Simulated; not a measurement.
# O6Se2K6S2, PBE: a self-consistent calculation at fixed positions

Program: an electronic-structure code (development build), plane waves with its own PAW datasets. The cell is a known structure type with other elements put in, at an estimated volume. It was generated, and needn't be a real material.

## Input

Lengths are in Å, energies in eV and positions fractional. Keys for the starting density, mixing and convergence are left out.

```yaml
crystal:
  lattice:
    - [3.919329, 2.262824, 5.773699]
    - [-3.919329, 2.262824, 5.773699]
    - [0.0, -4.525649, 5.773699]
  atoms:
    - { symbol: O, position: [0.9237, 0.75, 0.5763] }
    - { symbol: O, position: [0.5763, 0.9237, 0.75] }
    - { symbol: O, position: [0.75, 0.5763, 0.9237] }
    - { symbol: O, position: [0.0763, 0.25, 0.4237] }
    - { symbol: O, position: [0.4237, 0.0763, 0.25] }
    - { symbol: O, position: [0.25, 0.4237, 0.0763] }
    - { symbol: Se, position: [0.0, 0.0, 0.0] }
    - { symbol: Se, position: [0.5, 0.5, 0.5] }
    - { symbol: K, position: [0.3169, 0.75, 0.1831] }
    - { symbol: K, position: [0.1831, 0.3169, 0.75] }
    - { symbol: K, position: [0.75, 0.1831, 0.3169] }
    - { symbol: K, position: [0.6831, 0.25, 0.8169] }
    - { symbol: K, position: [0.8169, 0.6831, 0.25] }
    - { symbol: K, position: [0.25, 0.8169, 0.6831] }
    - { symbol: S, position: [0.75, 0.75, 0.75] }
    - { symbol: S, position: [0.25, 0.25, 0.25] }
kpoints:
  mp_grid: { grid: [3, 3, 3], shift: [0.5, 0.5, 0.5] }
magnetization:
  spin_polarized: false
scf:
  occupations: { method: fermi_dirac, width: 0.0152 }
  lower_state_search: "off"
hamiltonian:
  pseudopotentials: { kind: paw }
  xc: pbe
basis:
  ecutwfc: 420
```

## Result

- Free energy: -25368.7311 eV per cell, -1585.5457 eV per atom (its zero depends on the PAW datasets)
- Energy extrapolated to zero smearing: -25368.7243 eV per cell
- Valence electrons: 134
- k-points at the start of the run: 6
- Spin: not polarised

Electrons near each atom are the smooth valence density's integral over a sphere (radii in Å: O 0.95, Se 1.40, K 1.40, S 1.32). The spheres may overlap, only waves up to 11 Å⁻¹ are summed, and the values aren't ionic charges.

| Atom | Electrons |
|---|---|
| O 1 | 6.06 |
| O 2 | 6.06 |
| O 3 | 6.06 |
| O 4 | 6.06 |
| O 5 | 6.06 |
| O 6 | 6.06 |
| Se 7 | 15.34 |
| Se 8 | 15.34 |
| K 9 | 7.99 |
| K 10 | 7.99 |
| K 11 | 7.99 |
| K 12 | 7.99 |
| K 13 | 7.99 |
| K 14 | 7.99 |
| S 15 | 10.82 |
| S 16 | 10.82 |

Long-wave Fourier components of the smooth valence density, as its integral over the cell times exp(-iG·r), in electrons:

| h k l | d, Å | Re | Im |
|---|---|---|---|
| 0 1 1 | 5.343 | 10.9 | 0.00 |
| 1 1 0 | 5.343 | 10.9 | 0.00 |
| 1 0 1 | 5.343 | 10.9 | 0.00 |
| 1 -1 0 | 3.919 | 21.8 | 0.00 |
| 0 1 -1 | 3.919 | 21.8 | 0.00 |
| 1 0 -1 | 3.919 | 21.8 | 0.00 |
| 1 2 1 | 3.651 | 40.2 | 0.00 |
| 1 1 2 | 3.651 | 40.2 | 0.00 |
| 2 1 1 | 3.651 | 40.2 | 0.00 |
| 0 2 1 | 3.243 | -8.06 | 0.00 |
| 1 2 0 | 3.243 | 8.06 | 0.00 |
| 0 1 2 | 3.243 | 8.06 | 0.00 |
| 1 0 2 | 3.243 | -8.06 | 0.00 |
| 2 1 0 | 3.243 | -8.06 | 0.00 |

This state isn't known to be the ground state.
